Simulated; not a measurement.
# F6In2, Hartree-Fock: a self-consistent calculation at fixed positions

Program: an electronic-structure code (development build), plane waves with its own PAW datasets. The cell is strained, with displaced atoms. It was generated, and needn't be a real material.

## Input

Lengths are in Å, energies in eV and positions fractional. Keys for the starting density, mixing and convergence are left out.

```yaml
crystal:
  lattice:
    - [1.397365, -4.360332, -0.004087]
    - [-0.02022, 2.392771, -3.89598]
    - [6.080488, 4.341135, 0.031262]
  atoms:
    - { symbol: F, position: [0.839565, 0.739958, 0.747563] }
    - { symbol: F, position: [0.248921, 0.316933, 0.762821] }
    - { symbol: F, position: [0.645417, 0.174304, 0.734591] }
    - { symbol: F, position: [0.122541, 0.233067, 0.246146] }
    - { symbol: F, position: [0.744025, 0.661534, 0.240319] }
    - { symbol: F, position: [0.328477, 0.824245, 0.250016] }
    - { symbol: In, position: [0.990868, 0.016758, 0.000471] }
    - { symbol: In, position: [0.485116, 0.501016, 0.48618] }
kpoints:
  mp_grid: { grid: [3, 3, 2], shift: [0, 0, 0] }
magnetization:
  spin_polarized: false
scf:
  occupations: { method: fermi_dirac, width: 0.0737 }
hamiltonian:
  pseudopotentials: { kind: paw }
  xc: hf
basis:
  ecutwfc: 420
```

## Result

The hybrid ran on the mesh above. Its free energy and density were then corrected to a 5×5×3 mesh, by adding the change that a PBE run showed between the two meshes.

- Free energy: -15875.9346 eV per cell, -1984.4918 eV per atom (its zero depends on the PAW datasets)
- Valence electrons: 68
- k-points at the start of the run: 10
- Spin: not polarised

Electrons near each atom are the smooth valence density's integral over a sphere (radii in Å: F 0.96, In 1.40). The spheres may overlap, only waves up to 11 Å⁻¹ are summed, and the values aren't ionic charges.

| Atom | Electrons |
|---|---|
| F 1 | 6.81 |
| F 2 | 6.82 |
| F 3 | 6.82 |
| F 4 | 6.84 |
| F 5 | 6.83 |
| F 6 | 6.83 |
| In 7 | 10.86 |
| In 8 | 10.84 |

Long-wave Fourier components of the smooth valence density, as its integral over the cell times exp(-iG·r), in electrons:

| h k l | d, Å | Re | Im |
|---|---|---|---|
| 0 0 1 | 7.005 | 0.42 | -0.92 |
| 0 1 0 | 3.901 | 0.05 | -1.19 |
| 1 0 0 | 3.896 | 0.87 | 0.08 |
| 1 -1 -1 | 3.888 | -1.95 | 0.95 |
| 1 0 -1 | 3.717 | 24.9 | 1.43 |
| 1 -1 0 | 3.714 | 25.3 | 1.10 |
| 0 1 1 | 3.695 | 25.7 | -0.35 |
| 0 0 2 | 3.502 | -20.2 | -0.06 |
| 0 1 -1 | 3.179 | 5.79 | -1.15 |
| 1 0 1 | 3.160 | 8.62 | -0.51 |
| 1 -1 -2 | 3.153 | 8.19 | 0.76 |
| 1 -1 1 | 2.892 | 4.22 | 0.62 |
| 1 0 -2 | 2.891 | -3.21 | 0.38 |
| 0 1 2 | 2.868 | 0.30 | -2.36 |

This state isn't known to be the ground state.
